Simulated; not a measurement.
# Ni4P4Ba2, r2SCAN +U: a self-consistent calculation at fixed positions

Program: an electronic-structure code (development build), plane waves with its own PAW datasets. The cell is a known structure type with other elements put in, at an estimated volume. It was generated, and needn't be a real material.

## Input

Lengths are in Å, energies in eV and positions fractional. Keys for the starting density, mixing and convergence are left out.

```yaml
crystal:
  lattice:
    - [3.323814, 2.735754, 0.0]
    - [3.323814, -2.735754, 0.0]
    - [0.0, 0.0, -11.587326]
  atoms:
    - { symbol: Ni, position: [0.2038, 0.2038, 0.0] }
    - { symbol: Ni, position: [0.7962, 0.7962, 0.5] }
    - { symbol: Ni, position: [0.7962, 0.7962, 0.0] }
    - { symbol: Ni, position: [0.2038, 0.2038, 0.5] }
    - { symbol: P, position: [0.3117, 0.6883, 0.432] }
    - { symbol: P, position: [0.6883, 0.3117, 0.932] }
    - { symbol: P, position: [0.6883, 0.3117, 0.568] }
    - { symbol: P, position: [0.3117, 0.6883, 0.068] }
    - { symbol: Ba, position: [0.2027, 0.7973, 0.75] }
    - { symbol: Ba, position: [0.7973, 0.2027, 0.25] }
kpoints:
  mp_grid: { grid: [4, 4, 2], shift: [0.0, 0.0, 0.5] }
magnetization:
  spin_polarized: false
scf:
  occupations: { method: fermi_dirac }
  lower_state_search: "off"
hamiltonian:
  pseudopotentials: { kind: paw }
  xc: r2scan
  hubbard:
    projectors: all-electron-ortho-atomic
    sites: [{ species: Ni, l: d, u_eff: 5.62 }]
basis:
  ecutwfc: 500
```

## Result

- Free energy: -38344.5688 eV per cell, -3834.4569 eV per atom (its zero depends on the PAW datasets)
- Energy extrapolated to zero smearing: -38344.4635 eV per cell
- Valence electrons: 112
- k-points at the start of the run: 7
- Spin: not polarised

Electrons near each atom are the smooth valence density's integral over a sphere (radii in Å: Ni 1.38, P 1.39, Ba 1.40). The spheres may overlap, only waves up to 11 Å⁻¹ are summed, and the values aren't ionic charges.

| Atom | Electrons |
|---|---|
| Ni 1 | 17.95 |
| Ni 2 | 17.95 |
| Ni 3 | 17.95 |
| Ni 4 | 17.95 |
| P 5 | 4.59 |
| P 6 | 4.59 |
| P 7 | 4.59 |
| P 8 | 4.59 |
| Ba 9 | 7.30 |
| Ba 10 | 7.30 |

Eigenvalues of the Hubbard occupation matrices (for one spin):

- Ni 1 3d: 0.81 0.91 0.92 0.94 0.96
- Ni 2 3d: 0.81 0.91 0.92 0.94 0.96
- Ni 3 3d: 0.81 0.91 0.92 0.94 0.96
- Ni 4 3d: 0.81 0.91 0.92 0.94 0.96

Long-wave Fourier components of the smooth valence density, as its integral over the cell times exp(-iG·r), in electrons:

| h k l | d, Å | Re | Im |
|---|---|---|---|
| 0 0 2 | 5.794 | 62.4 | 0.00 |
| 0 1 0 | 4.225 | 16.5 | 0.00 |
| 1 0 0 | 4.225 | 16.5 | 0.00 |
| 0 1 1 | 3.969 | -5.39 | 0.00 |
| 0 1 -1 | 3.969 | 5.39 | 0.00 |
| 1 0 1 | 3.969 | 5.39 | 0.00 |
| 1 0 -1 | 3.969 | -5.39 | 0.00 |
| 0 1 2 | 3.413 | 12.1 | 0.00 |
| 0 1 -2 | 3.413 | 12.1 | 0.00 |
| 1 0 2 | 3.413 | 12.1 | 0.00 |
| 1 0 -2 | 3.413 | 12.1 | 0.00 |
| 1 1 0 | 3.324 | -31.2 | 0.00 |
| 0 0 4 | 2.897 | 58.7 | 0.00 |
| 1 1 2 | 2.883 | -47.4 | 0.00 |

This state isn't known to be the ground state.
